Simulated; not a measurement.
# Ga4Hf2, PBE: a self-consistent calculation at fixed positions

Program: an electronic-structure code (development build), plane waves with its own PAW datasets. The cell is a known structure type with other elements put in, at an estimated volume. It was generated, and needn't be a real material.

## Input

Lengths are in Å, energies in eV and positions fractional. Keys for the starting density, mixing and convergence are left out.

```yaml
crystal:
  lattice:
    - [0.0, 4.152631, 0.0]
    - [6.743718, -2.076315, 0.0]
    - [0.0, 0.0, -4.298551]
  atoms:
    - { symbol: Ga, position: [0.2, 0.4, 0.5] }
    - { symbol: Ga, position: [0.8, 0.6, 0.5] }
    - { symbol: Hf, position: [0.36, 0.72, 0.0] }
    - { symbol: Hf, position: [0.64, 0.28, 0.0] }
    - { symbol: Ga, position: [0.5, 0.0, 0.5] }
    - { symbol: Ga, position: [0.0, 0.0, 0.0] }
kpoints:
  mp_grid: { grid: [5, 3, 4], shift: [0.5, 0.5, 0.5] }
magnetization:
  spin_polarized: false
scf:
  occupations: { method: fermi_dirac, width: 0.0355 }
  lower_state_search: "off"
hamiltonian:
  pseudopotentials: { kind: paw }
  xc: pbe
basis:
  ecutwfc: 420
```

## Result

- Free energy: -46576.6037 eV per cell, -7762.7673 eV per atom (its zero depends on the PAW datasets)
- Energy extrapolated to zero smearing: -46576.5955 eV per cell
- Valence electrons: 104
- k-points at the start of the run: 16
- Spin: not polarised

Electrons near each atom are the smooth valence density's integral over a sphere (radii in Å: Ga 1.40, Hf 1.40). The spheres may overlap, only waves up to 11 Å⁻¹ are summed, and the values aren't ionic charges.

| Atom | Electrons |
|---|---|
| Ga 1 | 12.10 |
| Ga 2 | 12.10 |
| Hf 3 | 23.82 |
| Hf 4 | 23.82 |
| Ga 5 | 12.00 |
| Ga 6 | 12.10 |

Long-wave Fourier components of the smooth valence density, as the integral over the cell of the density times exp(-iG·r), in electrons:

| h k l | d, Å | Re | Im |
|---|---|---|---|
| 0 1 0 | 6.744 | -4.29 | 0.00 |
| 0 0 1 | 4.299 | 20.5 | 0.00 |
| 1 0 0 | 3.969 | -19.4 | 0.00 |
| 1 -1 0 | 3.969 | -19.3 | 0.00 |
| 0 1 1 | 3.625 | 8.96 | 0.00 |
| 0 1 -1 | 3.625 | 8.96 | 0.00 |
| 0 2 0 | 3.372 | -9.40 | 0.00 |
| 1 1 0 | 3.050 | 15.7 | 0.00 |
| 1 -2 0 | 3.050 | 15.7 | 0.00 |
| 1 0 1 | 2.916 | -9.26 | 0.00 |
| 1 0 -1 | 2.916 | -9.26 | 0.00 |
| 1 -1 1 | 2.916 | -9.25 | 0.00 |
| 1 -1 -1 | 2.916 | -9.25 | 0.00 |
| 0 2 1 | 2.653 | -34.6 | 0.00 |

This state isn't known to be the ground state.
